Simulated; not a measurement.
# Pt12Y4, PBEsol: a self-consistent calculation at fixed positions

Program: an electronic-structure code (development build), plane waves with its own PAW datasets. The cell is a slab in vacuum. It was generated, and needn't be a real material.

## Input

Lengths are in Å, energies in eV and positions fractional. Keys for the starting density, mixing and convergence are left out.

```yaml
crystal:
  lattice:
    - [4.119021, 0.0, 0.0]
    - [-0.021779, 5.986982, 0.0]
    - [0.0, 0.0, 27.36007065]
  atoms:
    - { symbol: Pt, position: [0.966061, 0.109092, 0.3704119] }
    - { symbol: Pt, position: [0.005351, 0.643228, 0.46520901] }
    - { symbol: Pt, position: [0.975916, 0.12273, 0.57607195] }
    - { symbol: Pt, position: [0.920127, 0.631015, 0.68832912] }
    - { symbol: Pt, position: [0.458047, 0.839857, 0.31067171] }
    - { symbol: Pt, position: [0.497232, 0.341392, 0.42017425] }
    - { symbol: Pt, position: [0.481265, 0.876484, 0.52987355] }
    - { symbol: Pt, position: [0.42137, 0.354009, 0.63877967] }
    - { symbol: Pt, position: [0.518661, 0.418495, 0.31346246] }
    - { symbol: Pt, position: [0.436278, 0.880245, 0.41703456] }
    - { symbol: Pt, position: [0.446955, 0.421487, 0.52193018] }
    - { symbol: Pt, position: [0.475433, 0.856446, 0.62848594] }
    - { symbol: "Y", position: [0.966573, 0.600504, 0.36903536] }
    - { symbol: "Y", position: [0.006346, 0.11714, 0.47229618] }
    - { symbol: "Y", position: [0.936075, 0.598599, 0.57690818] }
    - { symbol: "Y", position: [0.936106, 0.100333, 0.68932829] }
kpoints:
  mp_grid: { grid: [5, 3, 1], shift: [0.5, 0.5, 0.0] }
magnetization:
  spin_polarized: false
scf:
  occupations: { method: gaussian, width: 0.0248 }
  lower_state_search: "off"
hamiltonian:
  pseudopotentials: { kind: paw }
  xc: pbesol
efield:
  axis: 3
  dipole_correction: true
  amplitude: 0.077
basis:
  ecutwfc: 420
```

## Result

- Free energy: -163791.7895 eV per cell, -10236.9868 eV per atom (its zero depends on the PAW datasets)
- Energy extrapolated to zero smearing: -163791.7858 eV per cell
- Valence electrons: 260
- k-points at the start of the run: 8
- Spin: not polarised

Electrons near each atom are the smooth valence density's integral over a sphere (radii in Å: Pt 1.40, Y 1.40). The spheres may overlap, only waves up to 11 Å⁻¹ are summed, and the values aren't ionic charges.

| Atom | Electrons |
|---|---|
| Pt 1 | 16.90 |
| Pt 2 | 17.01 |
| Pt 3 | 16.89 |
| Pt 4 | 16.78 |
| Pt 5 | 16.79 |
| Pt 6 | 17.00 |
| Pt 7 | 16.98 |
| Pt 8 | 16.84 |
| Pt 9 | 16.88 |
| Pt 10 | 17.03 |
| Pt 11 | 16.99 |
| Pt 12 | 16.91 |
| Y 13 | 9.17 |
| Y 14 | 9.14 |
| Y 15 | 9.09 |
| Y 16 | 8.85 |

Long-wave Fourier components of the smooth valence density, as its integral over the cell times exp(-iG·r), in electrons:

| h k l | d, Å | Re | Im |
|---|---|---|---|
| 0 0 1 | 27.360 | -188 | -5.02 |
| 0 0 2 | 13.680 | 42.7 | 5.00 |
| 0 0 3 | 9.120 | 47.4 | -1.58 |
| 0 0 4 | 6.840 | -36.1 | 0.51 |
| 0 1 0 | 5.987 | -2.74 | 8.91 |
| 0 1 1 | 5.849 | -2.15 | -4.94 |
| 0 1 -1 | 5.849 | 0.50 | -2.55 |
| 0 1 2 | 5.485 | 6.75 | -3.02 |
| 0 1 -2 | 5.485 | 3.74 | -4.01 |
| 0 0 5 | 5.472 | -12.2 | -2.95 |
| 0 1 3 | 5.005 | -0.33 | 2.80 |
| 0 1 -3 | 5.005 | -0.66 | -2.35 |
| 0 0 6 | 4.560 | 21.8 | 2.71 |
| 0 1 4 | 4.505 | -16.1 | 5.09 |

This state isn't known to be the ground state.
